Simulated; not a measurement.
# S8Ge2Cd4Ga2, PBE: a self-consistent calculation at fixed positions

Program: an electronic-structure code (development build), plane waves with its own PAW datasets. The cell is a crystal's, with a point defect. It was generated, and needn't be a real material.

## Input

Lengths are in Å, energies in eV and positions fractional. Keys for the starting density, mixing and convergence are left out.

```yaml
crystal:
  lattice:
    - [8.440931, -0.091542, 0.085954]
    - [-0.078045, 7.048848, 0.068358]
    - [0.069711, 0.065029, 6.715836]
  atoms:
    - { symbol: S, position: [0.020542, 0.365566, 0.533249] }
    - { symbol: Ge, position: [0.487046, 0.650654, 0.070206] }
    - { symbol: Cd, position: [0.263022, 0.81713, 0.501776] }
    - { symbol: Cd, position: [0.229153, 0.167559, 0.990491] }
    - { symbol: Cd, position: [0.741201, 0.856592, 0.496648] }
    - { symbol: Cd, position: [0.747382, 0.162068, 0.027455] }
    - { symbol: Ga, position: [0.482703, 0.306542, 0.530252] }
    - { symbol: Ga, position: [0.005672, 0.623757, 0.977952] }
    - { symbol: S, position: [0.253364, 0.156277, 0.367046] }
    - { symbol: Ge, position: [0.240061, 0.798376, 0.907741] }
    - { symbol: S, position: [0.77257, 0.121044, 0.429963] }
    - { symbol: S, position: [0.78359, 0.839834, 0.88638] }
    - { symbol: S, position: [0.020097, 0.718284, 0.365842] }
    - { symbol: S, position: [0.489851, 0.283452, 0.847153] }
    - { symbol: S, position: [0.508212, 0.647327, 0.380933] }
    - { symbol: S, position: [0.999163, 0.357216, 0.862882] }
kpoints:
  mp_grid: { grid: [2, 3, 3], shift: [0.0, 0.0, 0.0] }
magnetization:
  spin_polarized: false
scf:
  occupations: { method: fermi_dirac }
  lower_state_search: "off"
hamiltonian:
  pseudopotentials: { kind: paw }
  xc: pbe
basis:
  ecutwfc: 420
```

## Result

- Free energy: -56387.7100 eV per cell, -3524.2319 eV per atom (its zero depends on the PAW datasets)
- Energy extrapolated to zero smearing: -56387.5873 eV per cell
- Valence electrons: 182
- k-points at the start of the run: 10
- Spin: not polarised

Electrons near each atom are the smooth valence density's integral over a sphere (radii in Å: S 1.32, Ge 1.40, Cd 1.40, Ga 1.40). The spheres may overlap, only waves up to 11 Å⁻¹ are summed, and the values aren't ionic charges.

| Atom | Electrons |
|---|---|
| S 1 | 5.09 |
| Ge 2 | 12.88 |
| Cd 3 | 18.84 |
| Cd 4 | 18.81 |
| Cd 5 | 19.28 |
| Cd 6 | 18.64 |
| Ga 7 | 11.98 |
| Ga 8 | 12.30 |
| S 9 | 5.25 |
| Ge 10 | 12.96 |
| S 11 | 5.84 |
| S 12 | 5.24 |
| S 13 | 5.23 |
| S 14 | 5.41 |
| S 15 | 5.51 |
| S 16 | 5.57 |

Long-wave Fourier components of the smooth valence density, as its integral over the cell times exp(-iG·r), in electrons:

| h k l | d, Å | Re | Im |
|---|---|---|---|
| 1 0 0 | 8.438 | -5.47 | -12.0 |
| 0 1 0 | 7.047 | 19.1 | 12.3 |
| 0 0 1 | 6.714 | 11.9 | 2.48 |
| 1 -1 0 | 5.469 | -8.00 | 1.05 |
| 1 1 0 | 5.351 | 9.64 | 9.96 |
| 1 0 1 | 5.308 | 19.2 | -1.52 |
| 1 0 -1 | 5.201 | 5.72 | -13.2 |
| 0 1 1 | 4.909 | -4.10 | -21.0 |
| 0 1 -1 | 4.814 | -10.3 | -19.3 |
| 1 -1 -1 | 4.244 | -17.7 | 7.55 |
| 1 1 1 | 4.243 | -1.47 | -15.5 |
| 1 -1 1 | 4.236 | 0.83 | -6.18 |
| 2 0 0 | 4.219 | -34.9 | -0.87 |
| 1 1 -1 | 4.128 | 7.93 | -7.19 |

This state isn't known to be the ground state.
